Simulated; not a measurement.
# Sr2B4Ir4, a composed functional: a self-consistent calculation at fixed positions

Program: an electronic-structure code (development build), plane waves with its own PAW datasets. The cell matches entry 7209434 of the Crystallography Open Database, at 1.034 times its volume per atom.

## Input

Lengths are in Å, energies in eV and positions fractional. Keys for the starting density, mixing and convergence are left out.

```yaml
crystal:
  lattice:
    - [0.0, 4.754488, 3.047139]
    - [0.0, -4.754488, 3.047139]
    - [5.421349, 0.0, -3.047139]
  atoms:
    - { symbol: Sr, position: [0.0, 0.0, 0.0] }
    - { symbol: Sr, position: [0.75, 0.25, 0.5] }
    - { symbol: B, position: [0.323, 0.677, 0.0] }
    - { symbol: B, position: [0.677, 0.323, 0.0] }
    - { symbol: B, position: [0.427, 0.573, 0.5] }
    - { symbol: B, position: [0.073, 0.927, 0.5] }
    - { symbol: Ir, position: [0.3698, 0.3698, 0.7396] }
    - { symbol: Ir, position: [0.6302, 0.6302, 0.2604] }
    - { symbol: Ir, position: [0.3802, 0.8802, 0.7604] }
    - { symbol: Ir, position: [0.1198, 0.6198, 0.2396] }
kpoints:
  mp_grid: { grid: [2, 2, 2], shift: [0, 0, 0] }
magnetization:
  spin_polarized: false
scf:
  occupations: { method: methfessel_paxton, width: 0.055 }
hamiltonian:
  pseudopotentials: { kind: paw }
  xc:
    exchange: pbe
    correlation: pbe
    exx: { coeff: 0.209, omega: 0.22 }
basis:
  ecutwfc: 420
```

## Result

The hybrid ran on the mesh above. Its free energy and density were then corrected to a 4×4×4 mesh, by adding the change that a PBE run showed between the two meshes.

- Free energy: -55470.1626 eV per cell, -5547.0163 eV per atom (its zero depends on the PAW datasets)
- Valence electrons: 100
- k-points at the start of the run: 5
- Spin: not polarised

Electrons near each atom are the smooth valence density's integral over a sphere (radii in Å: Sr 1.40, B 1.15, Ir 1.40). The spheres may overlap, only waves up to 11 Å⁻¹ are summed, and the values aren't ionic charges.

| Atom | Electrons |
|---|---|
| Sr 1 | 8.10 |
| Sr 2 | 8.10 |
| B 3 | 3.03 |
| B 4 | 3.03 |
| B 5 | 3.03 |
| B 6 | 3.03 |
| Ir 7 | 16.33 |
| Ir 8 | 16.33 |
| Ir 9 | 16.33 |
| Ir 10 | 16.33 |

Long-wave Fourier components of the smooth valence density, as its integral over the cell times exp(-iG·r), in electrons:

| h k l | d, Å | Re | Im |
|---|---|---|---|
| 0 1 0 | 4.638 | -13.4 | 13.4 |
| 0 1 -1 | 4.638 | -13.4 | -13.4 |
| 1 0 0 | 4.638 | -13.4 | -13.4 |
| 1 0 -1 | 4.638 | -13.4 | 13.4 |
| 1 -1 1 | 3.575 | 3.75 | 0.00 |
| 1 -1 -1 | 3.575 | 3.75 | 0.00 |
| 0 1 1 | 2.955 | 18.6 | 18.6 |
| 0 1 -2 | 2.955 | 18.6 | -18.6 |
| 1 0 1 | 2.955 | 18.6 | -18.6 |
| 1 0 -2 | 2.955 | 18.6 | 18.6 |
| 1 -2 0 | 2.722 | -6.00 | 6.00 |
| 1 -2 1 | 2.722 | -6.00 | -6.00 |
| 2 -1 0 | 2.722 | -6.00 | 6.00 |
| 2 -1 -1 | 2.722 | -6.00 | -6.00 |

This state isn't known to be the ground state.
